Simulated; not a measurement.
# Sb2K6, PBE: a self-consistent calculation at fixed positions

Program: an electronic-structure code (development build), plane waves with its own PAW datasets. The cell is strained, with displaced atoms. It was generated, and needn't be a real material.

## Input

Lengths are in Å, energies in eV and positions fractional. Keys for the starting density, mixing and convergence are left out.

```yaml
crystal:
  lattice:
    - [3.187806, 5.498347, -0.132426]
    - [-2.97012, 5.372665, -0.117011]
    - [-0.027359, -0.25559, 10.768333]
  atoms:
    - { symbol: Sb, position: [0.325433, 0.310507, 0.253217] }
    - { symbol: Sb, position: [0.6938, 0.624029, 0.745452] }
    - { symbol: K, position: [0.043396, 0.986993, 0.232303] }
    - { symbol: K, position: [0.988124, 0.911879, 0.703729] }
    - { symbol: K, position: [0.298338, 0.326994, 0.595532] }
    - { symbol: K, position: [0.651877, 0.621222, 0.087361] }
    - { symbol: K, position: [0.318229, 0.323922, 0.954562] }
    - { symbol: K, position: [0.641514, 0.66372, 0.403276] }
kpoints:
  mp_grid: { grid: [4, 4, 2], shift: [0.0, 0.0, 0.5] }
magnetization:
  spin_polarized: false
scf:
  occupations: { method: fermi_dirac }
  lower_state_search: "off"
hamiltonian:
  pseudopotentials: { kind: paw }
  xc: pbe
basis:
  ecutwfc: 420
```

## Result

- Free energy: -22198.3648 eV per cell, -2774.7956 eV per atom (its zero depends on the PAW datasets)
- Energy extrapolated to zero smearing: -22198.3572 eV per cell
- Valence electrons: 84
- k-points at the start of the run: 16
- Spin: not polarised

Electrons near each atom are the smooth valence density's integral over a sphere (radii in Å: Sb 1.40, K 1.40). The spheres may overlap, only waves up to 11 Å⁻¹ are summed, and the values aren't ionic charges.

| Atom | Electrons |
|---|---|
| Sb 1 | 13.08 |
| Sb 2 | 13.04 |
| K 3 | 7.85 |
| K 4 | 7.85 |
| K 5 | 7.83 |
| K 6 | 7.83 |
| K 7 | 7.84 |
| K 8 | 7.83 |

Long-wave Fourier components of the smooth valence density, as its integral over the cell times exp(-iG·r), in electrons:

| h k l | d, Å | Re | Im |
|---|---|---|---|
| 0 0 1 | 10.760 | -0.79 | -2.33 |
| 1 0 0 | 5.449 | -10.1 | -2.71 |
| 1 1 0 | 5.428 | -14.0 | -2.31 |
| 0 0 2 | 5.380 | -24.2 | -8.15 |
| 0 1 0 | 5.263 | -15.9 | -0.26 |
| 1 1 -1 | 4.939 | -3.44 | -0.06 |
| 1 0 -1 | 4.914 | 11.5 | -4.60 |
| 1 0 1 | 4.810 | -15.0 | 3.25 |
| 0 1 -1 | 4.765 | 9.57 | 0.74 |
| 1 1 1 | 4.758 | 4.12 | -0.97 |
| 0 1 1 | 4.692 | -13.8 | -5.94 |
| 1 1 -2 | 3.913 | -6.73 | 3.89 |
| 1 0 -2 | 3.880 | -6.38 | 2.66 |
| 0 1 -2 | 3.799 | -4.57 | -1.77 |

This state isn't known to be the ground state.
